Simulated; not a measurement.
# Rb3VO8C, a composed functional: a self-consistent calculation at fixed positions

Program: an electronic-structure code (development build), plane waves with its own PAW datasets. The cell is a known structure type with other elements put in, then strained and with its atoms displaced. It was generated, and needn't be a real material.

## Input

Lengths are in Å, energies in eV and positions fractional. Keys for the starting density, mixing and convergence are left out.

```yaml
crystal:
  lattice:
    - [4.525037, 4.92738, 0.057848]
    - [4.537078, -4.93861, -0.03447]
    - [3.240282, -0.05087, -5.064419]
  atoms:
    - { symbol: Rb, position: [0.89662, 0.473347, 0.839769] }
    - { symbol: Rb, position: [0.468584, 0.911347, 0.854971] }
    - { symbol: Rb, position: [0.14631, 0.138432, 0.41316] }
    - { symbol: V, position: [0.561858, 0.556666, 0.467532] }
    - { symbol: O, position: [0.445596, 0.454385, 0.796037] }
    - { symbol: O, position: [0.324653, 0.572913, 0.402881] }
    - { symbol: O, position: [0.575562, 0.32595, 0.400663] }
    - { symbol: O, position: [0.788105, 0.805561, 0.403939] }
    - { symbol: O, position: [0.038337, 0.04817, 0.021765] }
    - { symbol: O, position: [0.803142, 0.800893, 0.03428] }
    - { symbol: O, position: [0.394832, 0.772525, 0.420775] }
    - { symbol: O, position: [0.771865, 0.389008, 0.411671] }
    - { symbol: C, position: [0.889575, 0.882417, 0.123227] }
kpoints:
  mp_grid: { grid: [3, 3, 4], shift: [0.0, 0.0, 0.0] }
magnetization:
  spin_polarized: false
scf:
  occupations: { method: fermi_dirac }
  lower_state_search: "off"
hamiltonian:
  pseudopotentials: { kind: paw }
  xc: { exchange: { b88: 0.25, rpbe: 0.75 }, correlation: lyp }
basis:
  ecutwfc: 420
```

## Result

- Free energy: -17554.3863 eV per cell, -1350.3374 eV per atom (its zero depends on the PAW datasets)
- Energy extrapolated to zero smearing: -17554.3863 eV per cell
- Valence electrons: 92
- k-points at the start of the run: 19
- Spin: not polarised

Electrons near each atom are the smooth valence density's integral over a sphere (radii in Å: Rb 1.40, V 1.40, O 0.95, C 1.06). The spheres may overlap, only waves up to 11 Å⁻¹ are summed, and the values aren't ionic charges.

| Atom | Electrons |
|---|---|
| Rb 1 | 7.45 |
| Rb 2 | 7.45 |
| Rb 3 | 7.44 |
| V 4 | 14.89 |
| O 5 | 5.66 |
| O 6 | 5.80 |
| O 7 | 5.91 |
| O 8 | 5.83 |
| O 9 | 6.06 |
| O 10 | 6.22 |
| O 11 | 5.73 |
| O 12 | 5.83 |
| C 13 | 6.54 |

Long-wave Fourier components of the smooth valence density, as its integral over the cell times exp(-iG·r), in electrons:

| h k l | d, Å | Re | Im |
|---|---|---|---|
| 1 0 0 | 6.066 | -12.7 | 10.8 |
| 0 1 0 | 6.020 | -11.9 | 10.1 |
| 0 1 1 | 5.128 | 22.9 | -1.53 |
| 0 0 1 | 5.072 | -16.7 | -8.40 |
| 1 0 1 | 5.057 | 23.1 | -1.09 |
| 1 -1 0 | 4.932 | 22.4 | -0.19 |
| 1 1 1 | 4.388 | -14.4 | 1.63 |
| 1 1 0 | 3.823 | 11.8 | -13.3 |
| 1 -1 -1 | 3.569 | -3.86 | 9.73 |
| 1 -1 1 | 3.504 | -3.26 | -9.75 |
| 0 2 1 | 3.290 | 1.43 | 19.6 |
| 1 0 -1 | 3.279 | 14.5 | 3.47 |
| 2 0 1 | 3.267 | 0.73 | 20.8 |
| 0 1 -1 | 3.246 | 14.8 | 4.07 |

This state isn't known to be the ground state.
